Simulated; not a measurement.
# Cu2BaP2, HSE06: a self-consistent calculation at fixed positions

Program: an electronic-structure code (development build), plane waves with its own PAW datasets. The cell is a known structure type with other elements put in, at an estimated volume. It was generated, and needn't be a real material.

## Input

Lengths are in Å, energies in eV and positions fractional. Keys for the starting density, mixing and convergence are left out.

```yaml
crystal:
  lattice:
    - [0.0, 3.899303, 0.0]
    - [3.899303, 0.0, 0.0]
    - [1.949652, 1.949652, -6.317074]
  atoms:
    - { symbol: Cu, position: [0.75, 0.25, 0.5] }
    - { symbol: Cu, position: [0.25, 0.75, 0.5] }
    - { symbol: Ba, position: [0.0, 0.0, 0.0] }
    - { symbol: P, position: [0.3456, 0.3456, 0.3088] }
    - { symbol: P, position: [0.6544, 0.6544, 0.6912] }
kpoints:
  mp_grid: { grid: [3, 3, 2], shift: [0, 0, 0] }
magnetization:
  spin_polarized: false
scf:
  occupations: { method: cold, width: 0.0987 }
hamiltonian:
  pseudopotentials: { kind: paw }
  xc: hse06
basis:
  ecutwfc: 420
```

## Result

The hybrid ran on the mesh above. Its free energy and density were then corrected to a 5×5×3 mesh, by adding the change that a PBE run showed between the two meshes.

- Free energy: -20717.5337 eV per cell, -4143.5067 eV per atom (its zero depends on the PAW datasets)
- Valence electrons: 58
- k-points at the start of the run: 8
- Spin: not polarised

Electrons near each atom are the smooth valence density's integral over a sphere (radii in Å: Cu 1.40, Ba 1.40, P 1.39). The spheres may overlap, only waves up to 11 Å⁻¹ are summed, and the values aren't ionic charges.

| Atom | Electrons |
|---|---|
| Cu 1 | 19.02 |
| Cu 2 | 19.02 |
| Ba 3 | 7.44 |
| P 4 | 4.72 |
| P 5 | 4.72 |

Long-wave Fourier components of the smooth valence density, as its integral over the cell times exp(-iG·r), in electrons:

| h k l | d, Å | Re | Im |
|---|---|---|---|
| 0 0 1 | 6.317 | -30.9 | 0.00 |
| 0 1 1 | 3.726 | 1.73 | 0.00 |
| 1 0 1 | 3.726 | 1.73 | 0.00 |
| 0 1 0 | 3.726 | 1.73 | 0.00 |
| 1 0 0 | 3.726 | 1.73 | 0.00 |
| 0 0 2 | 3.159 | 30.5 | 0.00 |
| 0 1 2 | 2.861 | 6.11 | 0.00 |
| 0 1 -1 | 2.861 | 6.11 | 0.00 |
| 1 0 2 | 2.861 | 6.11 | 0.00 |
| 1 0 -1 | 2.861 | 6.11 | 0.00 |
| 1 1 1 | 2.757 | -22.2 | 0.00 |
| 1 -1 0 | 2.757 | -22.2 | 0.00 |
| 1 -1 -1 | 2.527 | 28.3 | 0.00 |
| 1 1 0 | 2.527 | 28.3 | 0.00 |

This state isn't known to be the ground state.
